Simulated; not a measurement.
# N4Be4Ca2, CAM-B3LYP: a self-consistent calculation at fixed positions

Program: an electronic-structure code (development build), plane waves with its own PAW datasets. The cell is strained, with displaced atoms. It was generated, and needn't be a real material.

## Input

Lengths are in Å, energies in eV and positions fractional. Keys for the starting density, mixing and convergence are left out.

```yaml
crystal:
  lattice:
    - [-2.889772, 2.882268, 3.477345]
    - [2.818795, -2.767205, 3.326951]
    - [2.742607, 2.62004, -3.384329]
  atoms:
    - { symbol: "N", position: [0.334295, 0.82843, 0.177478] }
    - { symbol: "N", position: [0.836336, 0.674519, 0.512194] }
    - { symbol: "N", position: [0.664261, 0.172261, 0.837204] }
    - { symbol: "N", position: [0.174704, 0.34167, 0.512638] }
    - { symbol: Be, position: [0.868596, 0.36775, 0.254373] }
    - { symbol: Be, position: [0.367518, 0.112087, 0.508372] }
    - { symbol: Be, position: [0.128172, 0.631979, 0.73466] }
    - { symbol: Be, position: [0.619067, 0.875914, 0.50574] }
    - { symbol: Ca, position: [0.253186, 0.245943, 0.994591] }
    - { symbol: Ca, position: [0.743883, 0.752143, 0.001734] }
kpoints:
  mp_grid: { grid: [3, 3, 3], shift: [0, 0, 0] }
magnetization:
  spin_polarized: false
scf:
  occupations: { method: fermi_dirac }
hamiltonian:
  pseudopotentials: { kind: paw }
  xc: cam_b3lyp
basis:
  ecutwfc: 420
```

## Result

The hybrid ran on the mesh above. Its free energy and density were then corrected to a 4×4×5 mesh, by adding the change that a BLYP run showed between the two meshes.

- Free energy: -5570.9657 eV per cell, -557.0966 eV per atom (its zero depends on the PAW datasets)
- Valence electrons: 48
- k-points at the start of the run: 14
- Spin: not polarised

Electrons near each atom are the smooth valence density's integral over a sphere (radii in Å: N 1.02, Be 1.31, Ca 1.40). The spheres may overlap, only waves up to 11 Å⁻¹ are summed, and the values aren't ionic charges.

| Atom | Electrons |
|---|---|
| N 1 | 5.15 |
| N 2 | 5.13 |
| N 3 | 5.20 |
| N 4 | 5.13 |
| Be 5 | 3.96 |
| Be 6 | 4.05 |
| Be 7 | 4.11 |
| Be 8 | 4.09 |
| Ca 9 | 8.52 |
| Ca 10 | 8.51 |

Long-wave Fourier components of the smooth valence density, as the integral over the cell of the density times exp(-iG·r), in electrons:

| h k l | d, Å | Re | Im |
|---|---|---|---|
| 1 0 0 | 4.344 | -0.67 | -0.22 |
| 1 0 -1 | 4.343 | -0.68 | 0.19 |
| 0 1 0 | 4.262 | 0.13 | 0.27 |
| 0 1 -1 | 4.206 | -0.40 | -0.25 |
| 1 -1 0 | 4.013 | 7.60 | 0.04 |
| 0 0 1 | 3.807 | 7.22 | 0.69 |
| 1 1 -1 | 3.400 | 6.48 | 0.43 |
| 1 -1 -1 | 2.777 | 3.61 | -0.60 |
| 1 -1 1 | 2.747 | 4.17 | 0.48 |
| 2 0 -1 | 2.644 | -13.9 | -0.40 |
| 1 1 0 | 2.548 | -13.3 | 0.37 |
| 0 2 -1 | 2.547 | -13.5 | -0.34 |
| 1 1 -2 | 2.524 | -13.8 | -0.20 |
| 2 -1 -1 | 2.400 | -8.59 | -0.49 |

This state isn't known to be the ground state.
